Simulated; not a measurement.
# ORbK3, a composed functional: a self-consistent calculation at fixed positions

Program: an electronic-structure code (development build), plane waves with its own PAW datasets. The cell is a known structure type with other elements put in, at an estimated volume. It was generated, and needn't be a real material.

## Input

Lengths are in Å, energies in eV and positions fractional. Keys for the starting density, mixing and convergence are left out.

```yaml
crystal:
  lattice:
    - [5.318919, 0.0, 0.0]
    - [0.0, 5.318919, 0.0]
    - [0.0, 0.0, 5.318919]
  atoms:
    - { symbol: O, position: [0.0, 0.0, 0.0] }
    - { symbol: Rb, position: [0.5, 0.5, 0.5] }
    - { symbol: K, position: [0.5, 0.0, 0.0] }
    - { symbol: K, position: [0.0, 0.5, 0.0] }
    - { symbol: K, position: [0.0, 0.0, 0.5] }
kpoints:
  mp_grid: { grid: [4, 4, 4], shift: [0.5, 0.5, 0.5] }
magnetization:
  spin_polarized: false
scf:
  occupations: { method: cold, width: 0.0809 }
  lower_state_search: "off"
hamiltonian:
  pseudopotentials: { kind: paw }
  xc: { exchange: { rpw86: 0.47, rpbe: 0.53 }, correlation: pbe }
basis:
  ecutwfc: 420
```

## Result

- Free energy: -8503.2071 eV per cell, -1700.6414 eV per atom (its zero depends on the PAW datasets)
- Energy extrapolated to zero smearing: -8503.2056 eV per cell
- Valence electrons: 42
- k-points at the start of the run: 4
- Spin: not polarised

Electrons near each atom are the smooth valence density's integral over a sphere (radii in Å: O 0.95, Rb 1.40, K 1.40). The spheres may overlap, only waves up to 11 Å⁻¹ are summed, and the values aren't ionic charges.

| Atom | Electrons |
|---|---|
| O 1 | 5.52 |
| Rb 2 | 7.48 |
| K 3 | 7.91 |
| K 4 | 7.91 |
| K 5 | 7.91 |

Long-wave Fourier components of the smooth valence density, as its integral over the cell times exp(-iG·r), in electrons:

| h k l | d, Å | Re | Im |
|---|---|---|---|
| 0 0 1 | 5.319 | 6.40 | 0.00 |
| 0 1 0 | 5.319 | 6.40 | 0.00 |
| 1 0 0 | 5.319 | 6.40 | 0.00 |
| 0 1 1 | 3.761 | 4.56 | 0.00 |
| 0 1 -1 | 3.761 | 4.56 | 0.00 |
| 1 0 1 | 3.761 | 4.56 | 0.00 |
| 1 0 -1 | 3.761 | 4.56 | 0.00 |
| 1 1 0 | 3.761 | 4.56 | 0.00 |
| 1 -1 0 | 3.761 | 4.56 | 0.00 |
| 1 1 1 | 3.071 | -15.0 | 0.00 |
| 1 1 -1 | 3.071 | -15.0 | 0.00 |
| 1 -1 1 | 3.071 | -15.0 | 0.00 |
| 1 -1 -1 | 3.071 | -15.0 | 0.00 |
| 0 0 2 | 2.659 | 21.1 | 0.00 |

This state isn't known to be the ground state.
